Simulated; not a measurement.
# Ge2Cl5Rb2, LDA: a self-consistent calculation at fixed positions

Program: an electronic-structure code (development build), plane waves with its own PAW datasets. The cell is a crystal's, with a point defect. It was generated, and needn't be a real material.

## Input

Lengths are in Å, energies in eV and positions fractional. Keys for the starting density, mixing and convergence are left out.

```yaml
crystal:
  lattice:
    - [7.723372, -0.037966, 0.069569]
    - [-0.03299, 6.66486, -0.056764]
    - [-1.52922, -0.037761, 5.655837]
  atoms:
    - { symbol: Ge, position: [0.115935, 0.256522, 0.062904] }
    - { symbol: Ge, position: [0.870837, 0.743019, 0.921588] }
    - { symbol: Cl, position: [0.878027, 0.754482, 0.322928] }
    - { symbol: Cl, position: [0.332834, 0.018996, 0.190932] }
    - { symbol: Cl, position: [0.673089, 0.500541, 0.806665] }
    - { symbol: Cl, position: [0.679324, 0.002592, 0.813247] }
    - { symbol: Cl, position: [0.320762, 0.490382, 0.192903] }
    - { symbol: Rb, position: [0.703689, 0.247492, 0.313951] }
    - { symbol: Rb, position: [0.287605, 0.750508, 0.666162] }
kpoints:
  mp_grid: { grid: [3, 3, 3], shift: [0.5, 0.5, 0.5] }
magnetization:
  spin_polarized: false
scf:
  occupations: { method: fermi_dirac }
  lower_state_search: "off"
hamiltonian:
  pseudopotentials: { kind: paw }
  xc: lda
basis:
  ecutwfc: 420
```

## Result

- Free energy: -20002.9109 eV per cell, -2222.5457 eV per atom (its zero depends on the PAW datasets)
- Energy extrapolated to zero smearing: -20002.8585 eV per cell
- Valence electrons: 81
- k-points at the start of the run: 14
- Spin: not polarised

Electrons near each atom are the smooth valence density's integral over a sphere (radii in Å: Ge 1.40, Cl 1.28, Rb 1.40). The spheres may overlap, only waves up to 11 Å⁻¹ are summed, and the values aren't ionic charges.

| Atom | Electrons |
|---|---|
| Ge 1 | 12.84 |
| Ge 2 | 12.95 |
| Cl 3 | 6.19 |
| Cl 4 | 6.20 |
| Cl 5 | 6.24 |
| Cl 6 | 6.21 |
| Cl 7 | 6.24 |
| Rb 8 | 7.44 |
| Rb 9 | 7.43 |

Long-wave Fourier components of the smooth valence density, as its integral over the cell times exp(-iG·r), in electrons:

| h k l | d, Å | Re | Im |
|---|---|---|---|
| 1 0 0 | 7.473 | 7.65 | 5.09 |
| 0 1 0 | 6.664 | -0.74 | 4.87 |
| 0 0 1 | 5.669 | 21.8 | -4.66 |
| 1 0 -1 | 5.191 | 22.4 | 1.95 |
| 1 -1 0 | 5.008 | 7.71 | -3.58 |
| 1 1 0 | 4.940 | -9.35 | 4.45 |
| 0 1 -1 | 4.353 | 15.8 | -3.49 |
| 0 1 1 | 4.283 | -17.1 | -4.03 |
| 1 1 -1 | 4.106 | -18.3 | -5.14 |
| 1 -1 -1 | 4.085 | 15.4 | 4.61 |
| 1 0 1 | 4.051 | 1.01 | -2.64 |
| 2 0 0 | 3.737 | -18.6 | 4.15 |
| 2 0 -1 | 3.560 | -2.44 | -1.31 |
| 1 -1 1 | 3.491 | 16.8 | 0.32 |

This state isn't known to be the ground state.
